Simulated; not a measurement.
# Tl4Pb2Hf2S8, PBE: a self-consistent calculation at fixed positions

Program: an electronic-structure code (development build), plane waves with its own PAW datasets. The cell is a slab in vacuum. It was generated, and needn't be a real material.

## Input

Lengths are in Å, energies in eV and positions fractional. Keys for the starting density, mixing and convergence are left out.

```yaml
crystal:
  lattice:
    - [8.787834, 0.0, 0.0]
    - [1.936661, 6.476124, 0.0]
    - [0.0, 0.0, 24.67579176]
  atoms:
    - { symbol: Tl, position: [0.702914, 0.722809, 0.47646354] }
    - { symbol: Tl, position: [0.969817, 0.587734, 0.62599536] }
    - { symbol: Tl, position: [0.583862, 0.206203, 0.40384094] }
    - { symbol: Tl, position: [0.826455, 0.184779, 0.55125925] }
    - { symbol: Pb, position: [0.444898, 0.620094, 0.62660514] }
    - { symbol: Pb, position: [0.340824, 0.140592, 0.55126288] }
    - { symbol: Hf, position: [0.206903, 0.699621, 0.47214784] }
    - { symbol: Hf, position: [0.079958, 0.214197, 0.40026367] }
    - { symbol: S, position: [0.348685, 0.956105, 0.44376585] }
    - { symbol: S, position: [0.069388, 0.435684, 0.50305689] }
    - { symbol: S, position: [0.940566, 0.973191, 0.44092627] }
    - { symbol: S, position: [0.252191, 0.475806, 0.38043966] }
    - { symbol: S, position: [0.483897, 0.431748, 0.50927097] }
    - { symbol: S, position: [0.171296, 0.83523, 0.56661057] }
    - { symbol: S, position: [0.833273, 0.447903, 0.37339486] }
    - { symbol: S, position: [0.641401, 0.912832, 0.60529121] }
kpoints:
  mp_grid: { grid: [2, 3, 1], shift: [0.0, 0.0, 0.0] }
magnetization:
  spin_polarized: false
scf:
  occupations: { method: fermi_dirac }
hamiltonian:
  pseudopotentials: { kind: paw }
  xc: pbe
basis:
  ecutwfc: 420
efield:
  axis: 3
  dipole_correction: true
```

## Result

- Free energy: -108258.5048 eV per cell, -6766.1565 eV per atom (its zero depends on the PAW datasets)
- Energy extrapolated to zero smearing: -108258.4810 eV per cell
- Valence electrons: 180
- k-points at the start of the run: 4
- Spin: not polarised

Electrons near each atom are the smooth valence density's integral over a sphere (radii in Å: Tl 1.40, Pb 1.40, Hf 1.40, S 1.32). The spheres may overlap, only waves up to 11 Å⁻¹ are summed, and the values aren't ionic charges.

| Atom | Electrons |
|---|---|
| Tl 1 | 11.15 |
| Tl 2 | 11.12 |
| Tl 3 | 11.15 |
| Tl 4 | 11.13 |
| Pb 5 | 11.80 |
| Pb 6 | 11.87 |
| Hf 7 | 23.85 |
| Hf 8 | 23.79 |
| S 9 | 5.35 |
| S 10 | 5.29 |
| S 11 | 5.33 |
| S 12 | 5.24 |
| S 13 | 5.23 |
| S 14 | 5.32 |
| S 15 | 5.26 |
| S 16 | 5.10 |

Long-wave Fourier components of the smooth valence density, as its integral over the cell times exp(-iG·r), in electrons:

| h k l | d, Å | Re | Im |
|---|---|---|---|
| 0 0 1 | 24.676 | -155 | -7.45 |
| 0 0 2 | 12.338 | 93.6 | 15.0 |
| 1 0 0 | 8.419 | 15.7 | -26.6 |
| 0 0 3 | 8.225 | -25.6 | -21.0 |
| 1 0 1 | 7.968 | -19.2 | 12.9 |
| 1 0 -1 | 7.968 | -7.04 | 36.7 |
| 1 0 2 | 6.955 | 17.1 | -1.37 |
| 1 0 -2 | 6.955 | -4.06 | -38.5 |
| 0 1 0 | 6.476 | -9.55 | -2.83 |
| 0 1 1 | 6.264 | -16.5 | -4.41 |
| 0 1 -1 | 6.264 | 26.6 | 5.75 |
| 0 0 4 | 6.169 | -20.1 | 22.4 |
| 1 1 0 | 6.037 | 6.00 | -4.36 |
| 1 0 3 | 5.884 | -11.1 | -4.14 |

This state isn't known to be the ground state.
